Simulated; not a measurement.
# N8C4Pb4, a composed functional: a self-consistent calculation at fixed positions

Program: an electronic-structure code (development build), plane waves with its own PAW datasets. The cell is strained, with displaced atoms. It was generated, and needn't be a real material.

## Input

Lengths are in Å, energies in eV and positions fractional. Keys for the starting density, mixing and convergence are left out.

```yaml
crystal:
  lattice:
    - [5.625086, 0.136088, -0.242629]
    - [0.287517, 11.49012, 0.042008]
    - [-0.168962, 0.013846, 3.986516]
  atoms:
    - { symbol: "N", position: [0.434249, 0.150547, 0.490292] }
    - { symbol: "N", position: [0.555704, 0.857574, 0.957934] }
    - { symbol: "N", position: [0.077237, 0.638295, 0.957476] }
    - { symbol: "N", position: [0.933915, 0.356007, 0.494787] }
    - { symbol: C, position: [0.609551, 0.107207, 0.434649] }
    - { symbol: C, position: [0.363261, 0.898127, 0.964122] }
    - { symbol: C, position: [0.875337, 0.602992, 0.944351] }
    - { symbol: C, position: [0.106011, 0.400329, 0.441407] }
    - { symbol: Pb, position: [0.113025, 0.131193, 0.995843] }
    - { symbol: Pb, position: [0.879206, 0.86219, 0.519847] }
    - { symbol: Pb, position: [0.386119, 0.626895, 0.498125] }
    - { symbol: Pb, position: [0.60151, 0.379901, 0.017125] }
    - { symbol: "N", position: [0.832066, 0.054292, 0.457576] }
    - { symbol: "N", position: [0.169094, 0.944744, 0.955748] }
    - { symbol: "N", position: [0.677425, 0.561213, 0.946771] }
    - { symbol: "N", position: [0.329405, 0.441932, 0.452278] }
kpoints:
  mp_grid: { grid: [3, 2, 5], shift: [0.0, 0.0, 0.0] }
magnetization:
  spin_polarized: false
scf:
  occupations: { method: fermi_dirac, width: 0.0262 }
  lower_state_search: "off"
hamiltonian:
  pseudopotentials: { kind: paw }
  xc:
    exchange: { pbe: { weight: 1.0, kappa: 1.196, mu: 0.1527 } }
    correlation: pbesol
basis:
  ecutwfc: 420
```

## Result

- Free energy: -51289.3827 eV per cell, -3205.5864 eV per atom (its zero depends on the PAW datasets)
- Energy extrapolated to zero smearing: -51289.3827 eV per cell
- Valence electrons: 112
- k-points at the start of the run: 16
- Spin: not polarised

Electrons near each atom are the smooth valence density's integral over a sphere (radii in Å: N 1.02, C 1.06, Pb 1.40). The spheres may overlap, only waves up to 11 Å⁻¹ are summed, and the values aren't ionic charges.

| Atom | Electrons |
|---|---|
| N 1 | 5.47 |
| N 2 | 5.40 |
| N 3 | 5.25 |
| N 4 | 5.39 |
| C 5 | 5.25 |
| C 6 | 5.64 |
| C 7 | 5.24 |
| C 8 | 5.11 |
| Pb 9 | 11.93 |
| Pb 10 | 11.90 |
| Pb 11 | 11.97 |
| Pb 12 | 11.96 |
| N 13 | 5.08 |
| N 14 | 5.47 |
| N 15 | 5.38 |
| N 16 | 5.12 |

Long-wave Fourier components of the smooth valence density, as its integral over the cell times exp(-iG·r), in electrons:

| h k l | d, Å | Re | Im |
|---|---|---|---|
| 0 1 0 | 11.479 | -1.53 | 0.61 |
| 0 2 0 | 5.740 | 10.6 | -0.25 |
| 1 0 0 | 5.604 | -0.58 | -0.86 |
| 1 1 0 | 5.138 | 12.2 | 0.00 |
| 1 -1 0 | 4.941 | 14.1 | -0.19 |
| 1 2 0 | 4.113 | -15.3 | -0.71 |
| 0 0 1 | 3.975 | -0.09 | 1.73 |
| 1 -2 0 | 3.914 | 13.2 | 0.41 |
| 0 3 0 | 3.826 | -2.40 | -0.58 |
| 0 1 1 | 3.768 | -6.48 | -1.26 |
| 0 1 -1 | 3.745 | 7.26 | -3.62 |
| 1 0 -1 | 3.382 | 0.33 | -3.38 |
| 0 2 1 | 3.284 | 2.37 | -0.54 |
| 1 1 -1 | 3.263 | -3.05 | -25.8 |

This state isn't known to be the ground state.
